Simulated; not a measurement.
# FeF6Rb2Na, PBE: a self-consistent calculation at fixed positions

Program: an electronic-structure code (development build), plane waves with its own PAW datasets. The cell is strained, with displaced atoms. It was generated, and needn't be a real material.

## Input

Lengths are in Å, energies in eV and positions fractional. Keys for the starting density, mixing and convergence are left out.

```yaml
crystal:
  lattice:
    - [0.030689, 4.198465, 4.411055]
    - [4.329364, -0.014208, 4.455951]
    - [4.240371, 4.154367, 0.074786]
  atoms:
    - { symbol: Fe, position: [0.007011, 0.993459, 0.0122] }
    - { symbol: F, position: [0.777388, 0.218674, 0.234013] }
    - { symbol: F, position: [0.238009, 0.775205, 0.229432] }
    - { symbol: F, position: [0.225322, 0.776514, 0.774077] }
    - { symbol: F, position: [0.761674, 0.247323, 0.764206] }
    - { symbol: F, position: [0.221952, 0.226772, 0.782172] }
    - { symbol: F, position: [0.785587, 0.756286, 0.242482] }
    - { symbol: Rb, position: [0.230962, 0.258475, 0.25267] }
    - { symbol: Rb, position: [0.75431, 0.752868, 0.739809] }
    - { symbol: Na, position: [0.488605, 0.482837, 0.50562] }
kpoints:
  mp_grid: { grid: [4, 4, 4], shift: [0.5, 0.5, 0.5] }
magnetization:
  spin_polarized: false
scf:
  occupations: { method: fermi_dirac }
  lower_state_search: "off"
hamiltonian:
  pseudopotentials: { kind: paw }
  xc: pbe
basis:
  ecutwfc: 420
```

## Result

- Free energy: -17359.8266 eV per cell, -1735.9827 eV per atom (its zero depends on the PAW datasets)
- Energy extrapolated to zero smearing: -17359.6931 eV per cell
- Valence electrons: 85
- k-points at the start of the run: 32
- Spin: not polarised

Electrons near each atom are the smooth valence density's integral over a sphere (radii in Å: Fe 1.40, F 0.96, Rb 1.40, Na 1.40). The spheres may overlap, only waves up to 11 Å⁻¹ are summed, and the values aren't ionic charges.

| Atom | Electrons |
|---|---|
| Fe 1 | 16.13 |
| F 2 | 6.70 |
| F 3 | 6.71 |
| F 4 | 6.68 |
| F 5 | 6.67 |
| F 6 | 6.68 |
| F 7 | 6.66 |
| Rb 8 | 7.47 |
| Rb 9 | 7.46 |
| Na 10 | 8.39 |

Long-wave Fourier components of the smooth valence density, as its integral over the cell times exp(-iG·r), in electrons:

| h k l | d, Å | Re | Im |
|---|---|---|---|
| 0 1 0 | 4.998 | 10.4 | -0.27 |
| 1 1 1 | 4.975 | 11.0 | -2.34 |
| 1 0 0 | 4.932 | 12.5 | -1.14 |
| 0 0 1 | 4.863 | 9.95 | -0.88 |
| 1 1 0 | 4.395 | 21.7 | 0.01 |
| 0 1 1 | 4.268 | 21.9 | -0.60 |
| 1 0 1 | 4.183 | 21.3 | -4.06 |
| 1 2 1 | 3.105 | 16.3 | -0.13 |
| 2 1 1 | 3.041 | 16.0 | 1.69 |
| 1 0 -1 | 3.020 | 16.2 | 0.32 |
| 0 1 -1 | 3.019 | 15.7 | 1.81 |
| 1 -1 0 | 3.009 | 15.9 | -1.91 |
| 1 1 2 | 2.967 | 15.4 | -1.13 |
| 2 2 1 | 2.653 | 2.85 | -2.89 |

This state isn't known to be the ground state.
